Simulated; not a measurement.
# Bi2O9PbNb2, r2SCAN: a self-consistent calculation at fixed positions

Program: an electronic-structure code (development build), plane waves with its own PAW datasets. The cell is strained, with displaced atoms. It was generated, and needn't be a real material.

## Input

Lengths are in Å, energies in eV and positions fractional. Keys for the starting density, mixing and convergence are left out.

```yaml
crystal:
  lattice:
    - [-2.829785, 2.769777, 0.148625]
    - [2.224123, 0.085061, 12.21016]
    - [2.897881, 2.837737, -0.126604]
  atoms:
    - { symbol: Bi, position: [0.223949, 0.40287, 0.801859] }
    - { symbol: Bi, position: [0.795197, 0.598363, 0.184838] }
    - { symbol: O, position: [0.2378, 0.501399, 0.251209] }
    - { symbol: O, position: [0.473322, 0.996292, 0.496829] }
    - { symbol: Pb, position: [0.991245, 0.004912, 0.987135] }
    - { symbol: O, position: [0.088298, 0.175159, 0.402606] }
    - { symbol: O, position: [0.414181, 0.824529, 0.102404] }
    - { symbol: Nb, position: [0.398362, 0.822584, 0.590066] }
    - { symbol: Nb, position: [0.588384, 0.182237, 0.424219] }
    - { symbol: O, position: [0.313398, 0.653037, 0.665852] }
    - { symbol: O, position: [0.691769, 0.354006, 0.343865] }
    - { symbol: O, position: [0.901679, 0.829742, 0.574586] }
    - { symbol: O, position: [0.590304, 0.177996, 0.919941] }
    - { symbol: O, position: [0.760787, 0.505856, 0.74369] }
kpoints:
  mp_grid: { grid: [5, 2, 5], shift: [0.0, 0.0, 0.5] }
magnetization:
  spin_polarized: false
scf:
  occupations: { method: fermi_dirac }
  lower_state_search: "off"
hamiltonian:
  pseudopotentials: { kind: paw }
  xc: r2scan
basis:
  ecutwfc: 500
```

## Result

- Free energy: -50991.0530 eV per cell, -3642.2181 eV per atom (its zero depends on the PAW datasets)
- Energy extrapolated to zero smearing: -50991.0503 eV per cell
- Valence electrons: 124
- k-points at the start of the run: 26
- Spin: not polarised

Electrons near each atom are the smooth valence density's integral over a sphere (radii in Å: Bi 1.40, O 0.95, Pb 1.40, Nb 1.40). The spheres may overlap, only waves up to 11 Å⁻¹ are summed, and the values aren't ionic charges.

| Atom | Electrons |
|---|---|
| Bi 1 | 12.50 |
| Bi 2 | 12.56 |
| O 3 | 5.67 |
| O 4 | 5.65 |
| Pb 5 | 11.71 |
| O 6 | 5.77 |
| O 7 | 5.73 |
| Nb 8 | 11.63 |
| Nb 9 | 11.53 |
| O 10 | 5.57 |
| O 11 | 5.55 |
| O 12 | 5.77 |
| O 13 | 5.73 |
| O 14 | 5.67 |

Long-wave Fourier components of the smooth valence density, as its integral over the cell times exp(-iG·r), in electrons:

| h k l | d, Å | Re | Im |
|---|---|---|---|
| 0 1 0 | 12.302 | -1.67 | 0.00 |
| 0 2 0 | 6.151 | 6.58 | -0.14 |
| 0 3 0 | 4.101 | -17.4 | 0.95 |
| 0 0 1 | 4.036 | -9.32 | 0.54 |
| 0 1 1 | 3.955 | -8.44 | 0.23 |
| 1 0 0 | 3.947 | -8.58 | -0.75 |
| 1 -1 0 | 3.854 | -8.43 | -0.73 |
| 0 1 -1 | 3.726 | -0.76 | -0.32 |
| 1 1 0 | 3.670 | 1.27 | -0.20 |
| 0 2 1 | 3.542 | 1.86 | -1.46 |
| 1 -2 0 | 3.458 | 0.85 | 1.54 |
| 0 2 -1 | 3.229 | 26.2 | -3.14 |
| 1 2 0 | 3.201 | 27.0 | -1.88 |
| 0 4 0 | 3.076 | -7.08 | -0.06 |

This state isn't known to be the ground state.
